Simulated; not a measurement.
# H6Cs2Be2, PBE: a self-consistent calculation at fixed positions

Program: an electronic-structure code (development build), plane waves with its own PAW datasets. The cell is strained, with displaced atoms. It was generated, and needn't be a real material.

## Input

Lengths are in Å, energies in eV and positions fractional. Keys for the starting density, mixing and convergence are left out.

```yaml
crystal:
  lattice:
    - [5.078529, -0.14179, 0.006821]
    - [-0.16513, 5.927067, 0.113862]
    - [-2.40165, 0.210475, 7.714377]
  atoms:
    - { symbol: H, position: [0.896466, 0.241572, 0.642255] }
    - { symbol: H, position: [0.084863, 0.744103, 0.341515] }
    - { symbol: Cs, position: [0.204443, 0.757868, 0.753214] }
    - { symbol: Cs, position: [0.800566, 0.242275, 0.224623] }
    - { symbol: H, position: [0.696866, 0.452803, 0.847188] }
    - { symbol: H, position: [0.302938, 0.942517, 0.174709] }
    - { symbol: H, position: [0.300733, 0.545717, 0.170329] }
    - { symbol: H, position: [0.686345, 0.043597, 0.812219] }
    - { symbol: Be, position: [0.763962, 0.24351, 0.756623] }
    - { symbol: Be, position: [0.23225, 0.761554, 0.234568] }
kpoints:
  mp_grid: { grid: [4, 3, 3], shift: [0.5, 0.5, 0.0] }
magnetization:
  spin_polarized: false
scf:
  occupations: { method: fermi_dirac }
  lower_state_search: "off"
hamiltonian:
  pseudopotentials: { kind: paw }
  xc: pbe
basis:
  ecutwfc: 420
```

## Result

- Free energy: -11622.8501 eV per cell, -1162.2850 eV per atom (its zero depends on the PAW datasets)
- Energy extrapolated to zero smearing: -11622.8501 eV per cell
- Valence electrons: 28
- k-points at the start of the run: 18
- Spin: not polarised

Electrons near each atom are the smooth valence density's integral over a sphere (radii in Å: H 0.66, Cs 1.40, Be 1.31). The spheres may overlap, only waves up to 11 Å⁻¹ are summed, and the values aren't ionic charges.

| Atom | Electrons |
|---|---|
| H 1 | 0.74 |
| H 2 | 0.74 |
| Cs 3 | 6.68 |
| Cs 4 | 6.68 |
| H 5 | 0.65 |
| H 6 | 0.77 |
| H 7 | 0.67 |
| H 8 | 0.73 |
| Be 9 | 2.30 |
| Be 10 | 2.47 |

Long-wave Fourier components of the smooth valence density, as its integral over the cell times exp(-iG·r), in electrons:

| h k l | d, Å | Re | Im |
|---|---|---|---|
| 0 0 1 | 7.713 | 2.34 | -0.02 |
| 0 1 0 | 5.917 | 0.76 | 0.09 |
| 1 0 0 | 4.848 | 3.95 | 0.02 |
| 1 0 -1 | 4.788 | -5.39 | 0.91 |
| 0 1 1 | 4.783 | -6.29 | -0.44 |
| 0 1 -1 | 4.611 | 5.73 | -0.74 |
| 0 0 2 | 3.857 | -13.3 | -1.41 |
| 1 -1 -1 | 3.847 | -2.50 | 0.14 |
| 1 -1 0 | 3.830 | -12.3 | 0.08 |
| 1 1 0 | 3.675 | 11.9 | 0.00 |
| 1 0 1 | 3.649 | 0.95 | 0.12 |
| 1 1 -1 | 3.609 | 1.90 | -0.29 |
| 1 0 -2 | 3.574 | -1.61 | 0.77 |
| 0 1 2 | 3.288 | -2.60 | -0.69 |

This state isn't known to be the ground state.
